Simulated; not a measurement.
# CoHLi, r2SCAN: a self-consistent calculation at fixed positions

Program: an electronic-structure code (development build), plane waves with its own PAW datasets. The cell is a known structure type with other elements put in, at an estimated volume. It was generated, and needn't be a real material.

## Input

Lengths are in Å, energies in eV and positions fractional. Keys for the starting density, mixing and convergence are left out.

```yaml
crystal:
  lattice:
    - [1.827596, 3.165487, 0.0]
    - [-1.827596, 3.165487, 0.0]
    - [0.0, 0.0, 3.443157]
  atoms:
    - { symbol: Co, position: [0.6667, 0.6666, 0.0] }
    - { symbol: H, position: [0.6667, 0.6666, 0.5] }
    - { symbol: Li, position: [0.0, 0.0, 0.5] }
kpoints:
  mp_grid: { grid: [6, 6, 5], shift: [0.0, 0.0, 0.0] }
magnetization:
  spin_polarized: false
scf:
  occupations: { method: fermi_dirac }
  lower_state_search: "off"
hamiltonian:
  pseudopotentials: { kind: paw }
  xc: r2scan
basis:
  ecutwfc: 500
```

## Result

- Free energy: -5350.6647 eV per cell, -1783.5549 eV per atom (its zero depends on the PAW datasets)
- Energy extrapolated to zero smearing: -5350.6065 eV per cell
- Valence electrons: 21
- k-points at the start of the run: 39
- Spin: not polarised

Electrons near each atom are the smooth valence density's integral over a sphere (radii in Å: Co 1.39, H 0.66, Li 1.40). The spheres may overlap, only waves up to 11 Å⁻¹ are summed, and the values aren't ionic charges.

| Atom | Electrons |
|---|---|
| Co 1 | 16.25 |
| H 2 | 0.71 |
| Li 3 | 2.71 |

Long-wave Fourier components of the smooth valence density, as its integral over the cell times exp(-iG·r), in electrons:

| h k l | d, Å | Re | Im |
|---|---|---|---|
| 0 0 1 | 3.443 | 10.7 | 0.00 |
| 0 1 0 | 3.166 | -4.91 | 11.8 |
| 1 0 0 | 3.166 | -4.90 | 11.8 |
| 1 1 0 | 3.166 | -4.90 | -11.8 |
| 0 1 1 | 2.330 | -6.73 | 8.89 |
| 0 1 -1 | 2.330 | -6.73 | 8.89 |
| 1 0 1 | 2.330 | -6.72 | 8.89 |
| 1 0 -1 | 2.330 | -6.72 | 8.89 |
| 1 1 1 | 2.330 | -6.72 | -8.89 |
| 1 1 -1 | 2.330 | -6.72 | -8.89 |
| 1 2 0 | 1.828 | 10.7 | 0.01 |
| 1 -1 0 | 1.828 | 10.7 | -0.01 |
| 2 1 0 | 1.828 | 10.7 | 0.00 |
| 0 0 2 | 1.722 | 10.2 | 0.00 |

This state isn't known to be the ground state.
